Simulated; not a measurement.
# I8, r2SCAN: a self-consistent calculation at fixed positions

Program: an electronic-structure code (development build), plane waves with its own PAW datasets. The cell is strained, with displaced atoms. It was generated, and needn't be a real material.

## Input

Lengths are in Å, energies in eV and positions fractional. Keys for the starting density, mixing and convergence are left out.

```yaml
crystal:
  lattice:
    - [3.58837, 7.056631, -0.002055]
    - [3.589751, -2.352913, 0.000206]
    - [0.000984, 0.002361, -9.833779]
  atoms:
    - { symbol: I, position: [0.090964, 0.911887, 0.885146] }
    - { symbol: I, position: [0.575772, 0.413543, 0.880792] }
    - { symbol: I, position: [0.169241, 0.80382, 0.382912] }
    - { symbol: I, position: [0.673154, 0.325999, 0.381227] }
    - { symbol: I, position: [0.421158, 0.596288, 0.113685] }
    - { symbol: I, position: [0.917642, 0.067859, 0.117987] }
    - { symbol: I, position: [0.3263, 0.673111, 0.615528] }
    - { symbol: I, position: [0.828776, 0.160187, 0.619538] }
kpoints:
  mp_grid: { grid: [3, 4, 2], shift: [0.5, 0.0, 0.0] }
magnetization:
  spin_polarized: false
scf:
  occupations: { method: gaussian, width: 0.0461 }
  lower_state_search: "off"
hamiltonian:
  pseudopotentials: { kind: paw }
  xc: r2scan
basis:
  ecutwfc: 500
```

## Result

- Free energy: -60224.0349 eV per cell, -7528.0044 eV per atom (its zero depends on the PAW datasets)
- Energy extrapolated to zero smearing: -60224.0349 eV per cell
- Valence electrons: 136
- k-points at the start of the run: 14
- Spin: not polarised

Electrons near each atom are the smooth valence density's integral over a sphere (radii in Å: I 1.40). The spheres may overlap, only waves up to 11 Å⁻¹ are summed, and the values aren't ionic charges.

| Atom | Electrons |
|---|---|
| I 1 | 14.98 |
| I 2 | 14.99 |
| I 3 | 15.01 |
| I 4 | 14.98 |
| I 5 | 14.99 |
| I 6 | 14.98 |
| I 7 | 15.01 |
| I 8 | 14.98 |

Long-wave Fourier components of the smooth valence density, as its integral over the cell times exp(-iG·r), in electrons:

| h k l | d, Å | Re | Im |
|---|---|---|---|
| 0 0 1 | 9.834 | 0.36 | 0.12 |
| 1 0 0 | 7.869 | -0.34 | -0.90 |
| 1 0 1 | 6.146 | 0.09 | -1.46 |
| 1 0 -1 | 6.143 | -1.99 | 0.09 |
| 0 0 2 | 4.917 | 10.9 | 0.06 |
| 0 1 0 | 4.266 | 0.31 | 3.28 |
| 1 0 2 | 4.171 | 0.87 | -2.06 |
| 1 0 -2 | 4.169 | -1.30 | -0.99 |
| 1 -1 0 | 3.936 | -3.65 | 0.88 |
| 2 0 0 | 3.934 | -2.01 | -0.56 |
| 0 1 -1 | 3.914 | -0.08 | 0.00 |
| 0 1 1 | 3.914 | 2.73 | 1.17 |
| 1 -1 1 | 3.654 | 38.2 | -0.65 |
| 2 0 1 | 3.654 | 37.3 | -0.62 |

This state isn't known to be the ground state.
